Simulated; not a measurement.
# AgSb2F12, r2SCAN: a self-consistent calculation at fixed positions

Program: an electronic-structure code (development build), plane waves with its own PAW datasets. The cell is a slab in vacuum. It was generated, and needn't be a real material.

## Input

Lengths are in Å, energies in eV and positions fractional. Keys for the starting density, mixing and convergence are left out.

```yaml
crystal:
  lattice:
    - [5.498716, 0.0, 0.0]
    - [-1.174934, -9.46487, 0.0]
    - [0.0, 0.0, 18.41462836]
  atoms:
    - { symbol: Ag, position: [0.897732, 0.447752, 0.4646073] }
    - { symbol: Sb, position: [0.89057, 0.051833, 0.58401143] }
    - { symbol: Sb, position: [0.404035, 0.577675, 0.58148762] }
    - { symbol: F, position: [0.377438, 0.174909, 0.43812449] }
    - { symbol: F, position: [0.324136, 0.675814, 0.4888806] }
    - { symbol: F, position: [0.201529, 0.165558, 0.60753191] }
    - { symbol: F, position: [0.119389, 0.458529, 0.55329027] }
    - { symbol: F, position: [0.592002, 0.96804, 0.56679139] }
    - { symbol: F, position: [0.718357, 0.68385, 0.59625033] }
    - { symbol: F, position: [0.041408, 0.937932, 0.5275264] }
    - { symbol: F, position: [0.675003, 0.937444, 0.39246809] }
    - { symbol: F, position: [0.174588, 0.414519, 0.40745791] }
    - { symbol: F, position: [0.515534, 0.444675, 0.52873843] }
    - { symbol: F, position: [0.865697, 0.174387, 0.49453236] }
    - { symbol: F, position: [0.819802, 0.676767, 0.42063407] }
kpoints:
  mp_grid: { grid: [4, 2, 1], shift: [0.5, 0.5, 0.0] }
magnetization:
  spin_polarized: false
scf:
  occupations: { method: fermi_dirac }
hamiltonian:
  pseudopotentials: { kind: paw }
  xc: r2scan
basis:
  ecutwfc: 500
efield:
  axis: 3
  dipole_correction: true
  amplitude: -0.272
```

## Result

- Free energy: -30300.2065 eV per cell, -2020.0138 eV per atom (its zero depends on the PAW datasets)
- Energy extrapolated to zero smearing: -30299.8535 eV per cell
- Valence electrons: 133
- k-points at the start of the run: 4
- Spin: not polarised

Electrons near each atom are the smooth valence density's integral over a sphere (radii in Å: Ag 1.40, Sb 1.40, F 0.96). The spheres may overlap, only waves up to 11 Å⁻¹ are summed, and the values aren't ionic charges.

| Atom | Electrons |
|---|---|
| Ag 1 | 17.85 |
| Sb 2 | 14.06 |
| Sb 3 | 13.95 |
| F 4 | 6.35 |
| F 5 | 6.66 |
| F 6 | 6.69 |
| F 7 | 6.82 |
| F 8 | 6.79 |
| F 9 | 6.74 |
| F 10 | 6.78 |
| F 11 | 6.30 |
| F 12 | 6.56 |
| F 13 | 6.84 |
| F 14 | 6.66 |
| F 15 | 6.42 |

Long-wave Fourier components of the smooth valence density, as the integral over the cell of the density times exp(-iG·r), in electrons:

| h k l | d, Å | Re | Im |
|---|---|---|---|
| 0 0 1 | 18.415 | -119 | 11.2 |
| 0 1 0 | 9.465 | -14.7 | -4.19 |
| 0 0 2 | 9.207 | 83.2 | -18.1 |
| 0 1 1 | 8.418 | 13.6 | 9.31 |
| 0 1 -1 | 8.418 | 16.5 | -0.54 |
| 0 1 2 | 6.600 | -12.3 | -13.9 |
| 0 1 -2 | 6.600 | -18.9 | 4.14 |
| 0 0 3 | 6.138 | -38.1 | 18.5 |
| 1 0 0 | 5.457 | 11.7 | 8.85 |
| 1 0 1 | 5.232 | -8.09 | -10.5 |
| 1 0 -1 | 5.232 | -14.8 | -5.34 |
| 0 1 3 | 5.150 | 9.70 | 17.1 |
| 0 1 -3 | 5.150 | 20.7 | -6.18 |
| 1 -1 0 | 5.002 | 11.7 | 28.6 |

This state isn't known to be the ground state.
